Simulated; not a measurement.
# P4V8, r2SCAN: a self-consistent calculation at fixed positions

Program: an electronic-structure code (development build), plane waves with its own PAW datasets. The cell is a known structure type with other elements put in, at an estimated volume. It was generated, and needn't be a real material.

## Input

Lengths are in Å, energies in eV and positions fractional. Keys for the starting density, mixing and convergence are left out.

```yaml
crystal:
  lattice:
    - [9.934214, 0.0, 0.0]
    - [0.0, 5.481628, 0.0]
    - [0.0, 0.0, 2.908033]
  atoms:
    - { symbol: P, position: [0.11, 0.395, 0.25] }
    - { symbol: P, position: [0.89, 0.605, 0.75] }
    - { symbol: P, position: [0.61, 0.105, 0.75] }
    - { symbol: P, position: [0.39, 0.895, 0.25] }
    - { symbol: V, position: [0.0655, 0.8295, 0.25] }
    - { symbol: V, position: [0.9345, 0.1705, 0.75] }
    - { symbol: V, position: [0.5655, 0.6705, 0.75] }
    - { symbol: V, position: [0.4345, 0.3295, 0.25] }
    - { symbol: V, position: [0.715, 0.352, 0.25] }
    - { symbol: V, position: [0.285, 0.648, 0.75] }
    - { symbol: V, position: [0.215, 0.148, 0.75] }
    - { symbol: V, position: [0.785, 0.852, 0.25] }
kpoints:
  mp_grid: { grid: [2, 4, 6], shift: [0.5, 0.0, 0.5] }
magnetization:
  spin_polarized: false
scf:
  occupations: { method: fermi_dirac, width: 0.0508 }
  lower_state_search: "off"
hamiltonian:
  pseudopotentials: { kind: paw }
  xc: r2scan
basis:
  ecutwfc: 500
```

## Result

- Free energy: -26375.9266 eV per cell, -2197.9939 eV per atom (its zero depends on the PAW datasets)
- Energy extrapolated to zero smearing: -26375.8617 eV per cell
- Valence electrons: 124
- k-points at the start of the run: 9
- Spin: not polarised

Electrons near each atom are the smooth valence density's integral over a sphere (radii in Å: P 1.39, V 1.40). The spheres may overlap, only waves up to 11 Å⁻¹ are summed, and the values aren't ionic charges.

| Atom | Electrons |
|---|---|
| P 1 | 5.12 |
| P 2 | 5.12 |
| P 3 | 5.12 |
| P 4 | 5.12 |
| V 5 | 12.38 |
| V 6 | 12.38 |
| V 7 | 12.38 |
| V 8 | 12.38 |
| V 9 | 12.69 |
| V 10 | 12.69 |
| V 11 | 12.69 |
| V 12 | 12.69 |

Long-wave Fourier components of the smooth valence density, as its integral over the cell times exp(-iG·r), in electrons:

| h k l | d, Å | Re | Im |
|---|---|---|---|
| 2 0 0 | 4.967 | -7.28 | 0.00 |
| 1 1 0 | 4.800 | 16.3 | 0.00 |
| 1 -1 0 | 4.800 | 16.3 | 0.00 |
| 2 1 0 | 3.681 | 5.24 | 0.00 |
| 2 -1 0 | 3.681 | -5.24 | 0.00 |
| 3 1 0 | 2.834 | -4.33 | 0.00 |
| 3 -1 0 | 2.834 | -4.33 | 0.00 |
| 1 0 1 | 2.791 | 14.6 | 0.00 |
| 1 0 -1 | 2.791 | -14.6 | 0.00 |
| 0 2 0 | 2.741 | -24.5 | 0.00 |
| 1 2 0 | 2.642 | -14.7 | 0.00 |
| 1 -2 0 | 2.642 | 14.7 | 0.00 |
| 1 1 1 | 2.487 | 26.0 | 0.00 |
| 1 1 -1 | 2.487 | -26.0 | 0.00 |

This state isn't known to be the ground state.
